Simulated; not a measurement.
# GdGa2, PBE +U: a self-consistent calculation at fixed positions

Program: an electronic-structure code (development build), plane waves with its own PAW datasets. The cell is a known structure type with other elements put in, then strained and with its atoms displaced. It was generated, and needn't be a real material.

## Input

Lengths are in Å, energies in eV and positions fractional. Keys for the starting density, mixing and convergence are left out.

```yaml
crystal:
  lattice:
    - [2.123151, 3.747709, 0.126367]
    - [-2.298517, 3.848956, 0.082553]
    - [0.041941, 0.115465, 4.300072]
  atoms:
    - { symbol: Gd, position: [0.970293, 0.000172, 0.068379] }
    - { symbol: Ga, position: [0.297514, 0.361815, 0.605977] }
    - { symbol: Ga, position: [0.659304, 0.747911, 0.486696] }
kpoints:
  mp_grid: { grid: [5, 5, 4], shift: [0.5, 0.0, 0.0] }
magnetization:
  spin_polarized: true
scf:
  occupations: { method: fermi_dirac, width: 0.0615 }
hamiltonian:
  pseudopotentials: { kind: paw }
  xc: pbe
  hubbard:
    projectors: all-electron-ortho-atomic
    sites: [{ species: Gd, l: f, u_eff: 7.38 }]
basis:
  ecutwfc: 420
```

## Result

- Free energy: -16899.4168 eV per cell, -5633.1389 eV per atom (its zero depends on the PAW datasets)
- Energy extrapolated to zero smearing: -16899.4070 eV per cell
- Valence electrons: 44
- k-points at the start of the run: 51
- Spin: collinear
- Total spin moment of the cell: about 7.3 μB

Electrons near each atom are the smooth valence density's integral over a sphere (radii in Å: Gd 1.40, Ga 1.40). The spheres may overlap, only waves up to 11 Å⁻¹ are summed, and the values aren't ionic charges. The spin moments are the program's own, from other spheres that don't overlap.

| Atom | Electrons | Spin moment, μB |
|---|---|---|
| Gd 1 | 15.61 | 7.06 |
| Ga 2 | 12.08 | -0.01 |
| Ga 3 | 12.16 | -0.01 |

Eigenvalues of the Hubbard occupation matrices (spin up; spin down):

- Gd 1 4f: 1.00 1.00 1.00 1.00 1.00 1.00 1.00; 0.00 0.00 0.00 0.00 0.00 0.00 0.00

Long-wave Fourier components of the smooth valence density, as its integral over the cell times exp(-iG·r), in electrons:

| h k l | d, Å | Re | Im |
|---|---|---|---|
| 0 0 1 | 4.295 | -6.97 | 0.16 |
| 0 1 0 | 3.897 | 5.69 | 2.46 |
| 1 1 0 | 3.791 | -1.98 | 5.27 |
| 1 0 0 | 3.741 | 3.50 | 1.12 |
| 1 1 1 | 2.923 | 16.0 | -5.79 |
| 0 1 1 | 2.899 | 18.7 | -11.3 |
| 1 0 1 | 2.887 | 22.4 | -4.40 |
| 0 1 -1 | 2.873 | 8.64 | 4.14 |
| 1 1 -1 | 2.768 | 23.6 | 6.75 |
| 1 0 -1 | 2.760 | 8.66 | 5.91 |
| 1 2 0 | 2.239 | 19.1 | -5.81 |
| 1 -1 0 | 2.209 | 20.5 | 8.23 |
| 2 1 0 | 2.151 | 20.4 | 1.61 |
| 0 0 2 | 2.147 | 13.6 | -11.3 |

This state isn't known to be the ground state.
